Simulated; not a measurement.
# Na2Cs3, r2SCAN: a self-consistent calculation at fixed positions

Program: an electronic-structure code (development build), plane waves with its own PAW datasets. The system is an isolated atom, molecule or cluster in a periodic box.

## Input

Lengths are in Å, energies in eV and positions fractional. Keys for the starting density, mixing and convergence are left out.

```yaml
crystal:
  lattice:
    - [12.443482, 0.0, 0.0]
    - [0.0, 13.603141, 0.0]
    - [0.0, 0.0, 13.582209]
  atoms:
    - { symbol: Na, position: [0.605501707, 0.416421659, 0.411257692] }
    - { symbol: Cs, position: [0.384418433, 0.339435819, 0.530039946] }
    - { symbol: Cs, position: [0.371069228, 0.620251766, 0.465302331] }
    - { symbol: Cs, position: [0.627430978, 0.660564181, 0.33995895] }
    - { symbol: Na, position: [0.628930772, 0.395375109, 0.66004105] }
kpoints:
  mp_grid: { grid: [1, 1, 1], shift: [0.0, 0.0, 0.0] }
magnetization:
  spin_polarized: false
scf:
  occupations: { method: fermi_dirac }
  lower_state_search: "off"
hamiltonian:
  pseudopotentials: { kind: paw }
  xc: r2scan
total_charge: -1
basis:
  ecutwfc: 500
```

## Result

- Free energy: -20032.4646 eV per cell, -4006.4929 eV per atom (its zero depends on the PAW datasets)
- Energy extrapolated to zero smearing: -20032.3357 eV per cell
- Valence electrons: 46
- k-points at the start of the run: 1
- Spin: not polarised

Electrons near each atom are the smooth valence density's integral over a sphere (radii in Å: Na 1.40, Cs 1.40). The spheres may overlap, only waves up to 11 Å⁻¹ are summed, and the values aren't ionic charges.

| Atom | Electrons |
|---|---|
| Na 1 | 8.29 |
| Cs 2 | 6.68 |
| Cs 3 | 6.67 |
| Cs 4 | 6.67 |
| Na 5 | 8.23 |

Long-wave Fourier components of the smooth valence density, as its integral over the cell times exp(-iG·r), in electrons:

| h k l | d, Å | Re | Im |
|---|---|---|---|
| 0 1 0 | 13.603 | -29.9 | -4.06 |
| 0 0 1 | 13.582 | -33.3 | -4.53 |
| 1 0 0 | 12.444 | -30.9 | 6.26 |
| 0 1 1 | 9.611 | 32.1 | 6.29 |
| 0 1 -1 | 9.611 | 11.8 | 2.04 |
| 1 1 0 | 9.181 | 22.0 | -1.89 |
| 1 -1 0 | 9.181 | 19.0 | -9.44 |
| 1 0 1 | 9.175 | 24.6 | 2.75 |
| 1 0 -1 | 9.175 | 20.8 | -3.63 |
| 1 1 1 | 7.607 | -23.4 | 0.31 |
| 1 1 -1 | 7.607 | -9.91 | -4.04 |
| 1 -1 1 | 7.607 | -7.58 | -0.32 |
| 1 -1 -1 | 7.607 | -19.8 | 10.8 |
| 0 2 0 | 6.802 | 0.95 | 8.63 |

This state isn't known to be the ground state.
